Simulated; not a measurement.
# Th2Cl8, a composed functional: a self-consistent calculation at fixed positions

Program: an electronic-structure code (development build), plane waves with its own PAW datasets. The cell is strained, with displaced atoms. It was generated, and needn't be a real material.

## Input

Lengths are in Å, energies in eV and positions fractional. Keys for the starting density, mixing and convergence are left out.

```yaml
crystal:
  lattice:
    - [-4.318485, 4.321063, 3.728119]
    - [4.333026, -4.282489, 3.700848]
    - [4.2796, 4.243603, -3.684348]
  atoms:
    - { symbol: Th, position: [0.0904, 0.855634, 0.233285] }
    - { symbol: Th, position: [0.839087, 0.090703, 0.71666] }
    - { symbol: Cl, position: [0.369245, 0.833563, 0.592459] }
    - { symbol: Cl, position: [0.765687, 0.733324, 0.41467] }
    - { symbol: Cl, position: [0.740231, 0.798734, 0.929791] }
    - { symbol: Cl, position: [0.751622, 0.30617, 0.04959] }
    - { symbol: Cl, position: [0.679845, 0.246092, 0.468126] }
    - { symbol: Cl, position: [0.197218, 0.632723, 0.961954] }
    - { symbol: Cl, position: [0.28897, 0.235156, 0.062948] }
    - { symbol: Cl, position: [0.18815, 0.246268, 0.557363] }
kpoints:
  mp_grid: { grid: [3, 3, 3], shift: [0.0, 0.0, 0.5] }
magnetization:
  spin_polarized: false
scf:
  occupations: { method: fermi_dirac }
  lower_state_search: "off"
hamiltonian:
  pseudopotentials: { kind: paw }
  xc: { exchange: { rpbe: 0.16, rpw86: 0.84 }, correlation: pbe }
basis:
  ecutwfc: 420
```

## Result

- Free energy: -35401.8260 eV per cell, -3540.1826 eV per atom (its zero depends on the PAW datasets)
- Energy extrapolated to zero smearing: -35401.8260 eV per cell
- Valence electrons: 80
- k-points at the start of the run: 14
- Spin: not polarised

Electrons near each atom are the smooth valence density's integral over a sphere (radii in Å: Th 1.40, Cl 1.28). The spheres may overlap, only waves up to 11 Å⁻¹ are summed, and the values aren't ionic charges.

| Atom | Electrons |
|---|---|
| Th 1 | 8.41 |
| Th 2 | 8.50 |
| Cl 3 | 6.27 |
| Cl 4 | 6.32 |
| Cl 5 | 6.31 |
| Cl 6 | 6.22 |
| Cl 7 | 6.26 |
| Cl 8 | 6.25 |
| Cl 9 | 6.19 |
| Cl 10 | 6.26 |

Long-wave Fourier components of the smooth valence density, as its integral over the cell times exp(-iG·r), in electrons:

| h k l | d, Å | Re | Im |
|---|---|---|---|
| 1 -1 0 | 6.101 | 0.89 | 0.42 |
| 0 0 1 | 6.045 | 0.02 | 0.86 |
| 1 0 0 | 5.641 | 7.71 | 4.36 |
| 0 1 0 | 5.636 | 10.8 | -0.43 |
| 1 0 -1 | 5.614 | 7.71 | -0.27 |
| 0 1 -1 | 5.583 | -11.1 | -1.73 |
| 1 -1 -1 | 4.306 | 16.7 | 1.36 |
| 1 -1 1 | 4.282 | -17.2 | -4.23 |
| 1 1 -1 | 3.714 | -1.04 | 7.30 |
| 2 -1 -1 | 3.428 | -0.61 | 0.10 |
| 2 -1 0 | 3.428 | 2.07 | -0.78 |
| 1 -2 0 | 3.425 | 2.45 | -0.12 |
| 0 1 1 | 3.418 | -2.87 | 3.99 |
| 1 0 1 | 3.413 | 0.56 | -3.95 |

This state isn't known to be the ground state.
